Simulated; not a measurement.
# F10Mo4, r2SCAN: a self-consistent calculation at fixed positions

Program: an electronic-structure code (development build), plane waves with its own PAW datasets. The cell is a known structure type with other elements put in, then strained and with its atoms displaced. It was generated, and needn't be a real material.

## Input

Lengths are in Å, energies in eV and positions fractional. Keys for the starting density, mixing and convergence are left out.

```yaml
crystal:
  lattice:
    - [3.951991, 3.831243, -0.021789]
    - [3.897643, -3.775216, 0.036772]
    - [-3.632936, 0.021918, -6.326429]
  atoms:
    - { symbol: F, position: [0.097987, 0.154708, 0.829824] }
    - { symbol: F, position: [0.374902, 0.38284, 0.680284] }
    - { symbol: F, position: [0.891863, 0.859371, 0.181338] }
    - { symbol: F, position: [0.636844, 0.600199, 0.333091] }
    - { symbol: F, position: [0.29289, 0.796473, 0.028489] }
    - { symbol: F, position: [0.696678, 0.209559, 0.469947] }
    - { symbol: F, position: [0.705826, 0.18943, 0.967252] }
    - { symbol: F, position: [0.30722, 0.812731, 0.539101] }
    - { symbol: Mo, position: [0.999703, 0.986707, 0.996554] }
    - { symbol: Mo, position: [0.487658, 0.504602, 0.494627] }
    - { symbol: F, position: [0.801425, 0.708688, 0.749086] }
    - { symbol: F, position: [0.211908, 0.307463, 0.263473] }
    - { symbol: Mo, position: [0.509348, 0.510329, 0.996451] }
    - { symbol: Mo, position: [0.002054, 0.994021, 0.503352] }
kpoints:
  mp_grid: { grid: [4, 4, 3], shift: [0.5, 0.0, 0.5] }
magnetization:
  spin_polarized: false
scf:
  occupations: { method: cold, width: 0.1072 }
  lower_state_search: "off"
hamiltonian:
  pseudopotentials: { kind: paw }
  xc: r2scan
basis:
  ecutwfc: 500
```

## Result

- Free energy: -27961.3869 eV per cell, -1997.2419 eV per atom (its zero depends on the PAW datasets)
- Energy extrapolated to zero smearing: -27961.3895 eV per cell
- Valence electrons: 126
- k-points at the start of the run: 24
- Spin: not polarised

Electrons near each atom are the smooth valence density's integral over a sphere (radii in Å: F 0.96, Mo 1.40). The spheres may overlap, only waves up to 11 Å⁻¹ are summed, and the values aren't ionic charges.

| Atom | Electrons |
|---|---|
| F 1 | 6.80 |
| F 2 | 6.82 |
| F 3 | 6.81 |
| F 4 | 6.83 |
| F 5 | 6.86 |
| F 6 | 6.82 |
| F 7 | 6.83 |
| F 8 | 6.87 |
| Mo 9 | 13.59 |
| Mo 10 | 13.85 |
| F 11 | 6.87 |
| F 12 | 6.88 |
| Mo 13 | 12.81 |
| Mo 14 | 12.83 |

Long-wave Fourier components of the smooth valence density, as its integral over the cell times exp(-iG·r), in electrons:

| h k l | d, Å | Re | Im |
|---|---|---|---|
| 0 0 1 | 6.319 | -0.67 | 1.01 |
| 1 0 0 | 5.120 | -2.70 | 0.29 |
| 0 1 0 | 5.019 | 2.14 | 1.52 |
| 1 0 -1 | 4.965 | 6.07 | 0.87 |
| 0 1 -1 | 4.948 | 4.49 | 0.09 |
| 1 1 -1 | 3.921 | -0.24 | -0.04 |
| 1 -1 0 | 3.803 | 46.7 | -0.51 |
| 1 0 1 | 3.413 | 10.9 | 1.43 |
| 1 1 0 | 3.399 | 42.0 | 1.07 |
| 0 1 1 | 3.359 | 10.6 | 2.26 |
| 0 1 -2 | 3.296 | 0.18 | 3.97 |
| 1 -1 1 | 3.280 | 1.35 | 0.60 |
| 1 0 -2 | 3.278 | -1.41 | -0.04 |
| 1 1 -2 | 3.268 | 47.5 | -2.32 |

This state isn't known to be the ground state.
